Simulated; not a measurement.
# S8Pr4Cu4, r2SCAN: a self-consistent calculation at fixed positions

Program: an electronic-structure code (development build), plane waves with its own PAW datasets. The cell is a known structure type with other elements put in, at an estimated volume. It was generated, and needn't be a real material.

## Input

Lengths are in Å, energies in eV and positions fractional. Keys for the starting density, mixing and convergence are left out.

```yaml
crystal:
  lattice:
    - [13.593162, 0.0, 0.0]
    - [0.0, 4.029418, 0.0]
    - [0.0, 0.0, 6.352845]
  atoms:
    - { symbol: S, position: [0.2935, 0.25, 0.2308] }
    - { symbol: S, position: [0.2065, 0.75, 0.7308] }
    - { symbol: S, position: [0.7935, 0.25, 0.2692] }
    - { symbol: S, position: [0.7065, 0.75, 0.7692] }
    - { symbol: S, position: [0.4622, 0.25, 0.759] }
    - { symbol: S, position: [0.0378, 0.75, 0.259] }
    - { symbol: S, position: [0.9622, 0.25, 0.741] }
    - { symbol: S, position: [0.5378, 0.75, 0.241] }
    - { symbol: Pr, position: [0.13466, 0.25, 0.49264] }
    - { symbol: Pr, position: [0.36534, 0.75, 0.99264] }
    - { symbol: Pr, position: [0.63466, 0.25, 0.00736] }
    - { symbol: Pr, position: [0.86534, 0.75, 0.50736] }
    - { symbol: Cu, position: [0.4478, 0.25, 0.3885] }
    - { symbol: Cu, position: [0.0522, 0.75, 0.8885] }
    - { symbol: Cu, position: [0.9478, 0.25, 0.1115] }
    - { symbol: Cu, position: [0.5522, 0.75, 0.6115] }
kpoints:
  mp_grid: { grid: [2, 5, 3], shift: [0.5, 0.5, 0.5] }
magnetization:
  spin_polarized: false
scf:
  occupations: { method: fermi_dirac }
  lower_state_search: standard
hamiltonian:
  pseudopotentials: { kind: paw }
  xc: r2scan
basis:
  ecutwfc: 500
```

## Result

- Free energy: -61585.4178 eV per cell, -3849.0886 eV per atom (its zero depends on the PAW datasets)
- Energy extrapolated to zero smearing: -61584.7642 eV per cell
- Valence electrons: 176
- k-points at the start of the run: 6
- Spin: not polarised

Electrons near each atom are the smooth valence density's integral over a sphere (radii in Å: S 1.32, Pr 1.40, Cu 1.40). The spheres may overlap, only waves up to 11 Å⁻¹ are summed, and the values aren't ionic charges.

| Atom | Electrons |
|---|---|
| S 1 | 5.50 |
| S 2 | 5.50 |
| S 3 | 5.50 |
| S 4 | 5.50 |
| S 5 | 5.49 |
| S 6 | 5.49 |
| S 7 | 5.49 |
| S 8 | 5.49 |
| Pr 9 | 10.45 |
| Pr 10 | 10.45 |
| Pr 11 | 10.45 |
| Pr 12 | 10.45 |
| Cu 13 | 18.48 |
| Cu 14 | 18.48 |
| Cu 15 | 18.48 |
| Cu 16 | 18.48 |

Long-wave Fourier components of the smooth valence density, as its integral over the cell times exp(-iG·r), in electrons:

| h k l | d, Å | Re | Im |
|---|---|---|---|
| 2 0 0 | 6.797 | 52.1 | 0.00 |
| 1 0 1 | 5.755 | 22.6 | 0.00 |
| 1 0 -1 | 5.755 | 22.6 | 0.00 |
| 2 0 1 | 4.641 | 26.0 | 0.00 |
| 2 0 -1 | 4.641 | -26.0 | 0.00 |
| 3 0 1 | 3.689 | 50.7 | 0.00 |
| 3 0 -1 | 3.689 | 50.7 | 0.00 |
| 2 1 0 | 3.466 | 24.1 | 0.00 |
| 2 -1 0 | 3.466 | -24.1 | 0.00 |
| 0 1 1 | 3.403 | -40.7 | 0.00 |
| 0 1 -1 | 3.403 | 40.7 | 0.00 |
| 4 0 0 | 3.398 | 3.58 | 0.00 |
| 1 1 1 | 3.301 | 32.1 | 0.00 |
| 1 1 -1 | 3.301 | 32.1 | 0.00 |

This state isn't known to be the ground state.
